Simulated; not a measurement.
# Cu11Sb3, r2SCAN: a self-consistent calculation at fixed positions

Program: an electronic-structure code (development build), plane waves with its own PAW datasets. The cell matches entry 1524607 of the Crystallography Open Database, at 1.005 times its volume per atom.

## Input

Lengths are in Å, energies in eV and positions fractional. Keys for the starting density, mixing and convergence are left out.

```yaml
crystal:
  lattice:
    - [-4.33179, 0.0, 0.0]
    - [0.0, 0.0, 4.732511]
    - [0.0, 9.557188, 2.366256]
  atoms:
    - { symbol: Cu, position: [0.5, 0.253, 0.15] }
    - { symbol: Cu, position: [0.5, 0.403, 0.85] }
    - { symbol: Cu, position: [0.0, 0.167, 0.0] }
    - { symbol: Cu, position: [0.5, 0.12, 0.436] }
    - { symbol: Cu, position: [0.5, 0.556, 0.564] }
    - { symbol: Sb, position: [0.0, 0.989, 0.316] }
    - { symbol: Sb, position: [0.0, 0.305, 0.684] }
    - { symbol: Cu, position: [0.0, 0.596, 0.142] }
    - { symbol: Cu, position: [0.0, 0.738, 0.858] }
    - { symbol: Cu, position: [0.0, 0.453, 0.428] }
    - { symbol: Cu, position: [0.0, 0.881, 0.572] }
    - { symbol: Sb, position: [0.5, 0.833, 0.0] }
    - { symbol: Cu, position: [0.5, 0.69, 0.286] }
    - { symbol: Cu, position: [0.5, 0.976, 0.714] }
kpoints:
  mp_grid: { grid: [4, 4, 2], shift: [0.0, 0.0, 0.0] }
magnetization:
  spin_polarized: false
scf:
  occupations: { method: fermi_dirac }
  lower_state_search: "off"
hamiltonian:
  pseudopotentials: { kind: paw }
  xc: r2scan
basis:
  ecutwfc: 500
```

## Result

- Free energy: -92438.9380 eV per cell, -6602.7813 eV per atom (its zero depends on the PAW datasets)
- Energy extrapolated to zero smearing: -92438.8817 eV per cell
- Valence electrons: 254
- k-points at the start of the run: 18
- Spin: not polarised

Electrons near each atom are the smooth valence density's integral over a sphere (radii in Å: Cu 1.40, Sb 1.40). The spheres may overlap, only waves up to 11 Å⁻¹ are summed, and the values aren't ionic charges.

| Atom | Electrons |
|---|---|
| Cu 1 | 18.57 |
| Cu 2 | 18.57 |
| Cu 3 | 18.58 |
| Cu 4 | 18.68 |
| Cu 5 | 18.68 |
| Sb 6 | 13.37 |
| Sb 7 | 13.38 |
| Cu 8 | 18.63 |
| Cu 9 | 18.63 |
| Cu 10 | 18.91 |
| Cu 11 | 18.91 |
| Sb 12 | 13.34 |
| Cu 13 | 18.71 |
| Cu 14 | 18.71 |

Long-wave Fourier components of the smooth valence density, as its integral over the cell times exp(-iG·r), in electrons:

| h k l | d, Å | Re | Im |
|---|---|---|---|
| 0 0 1 | 9.557 | -9.40 | 0.00 |
| 0 0 2 | 4.779 | 9.15 | 0.00 |
| 0 1 1 | 4.594 | -4.27 | 4.21 |
| 0 1 0 | 4.594 | -4.28 | 4.21 |
| 1 0 0 | 4.332 | -5.34 | 0.00 |
| 1 0 1 | 3.945 | 6.03 | 0.00 |
| 1 0 -1 | 3.945 | 6.03 | 0.00 |
| 0 1 2 | 3.799 | -0.16 | -13.2 |
| 0 1 -1 | 3.799 | -0.16 | -13.2 |
| 1 0 2 | 3.209 | 20.7 | 0.00 |
| 1 0 -2 | 3.209 | 20.7 | 0.00 |
| 0 0 3 | 3.186 | -11.6 | 0.00 |
| 1 1 1 | 3.152 | -1.44 | 12.5 |
| 1 -1 -1 | 3.152 | -1.44 | -12.5 |

This state isn't known to be the ground state.
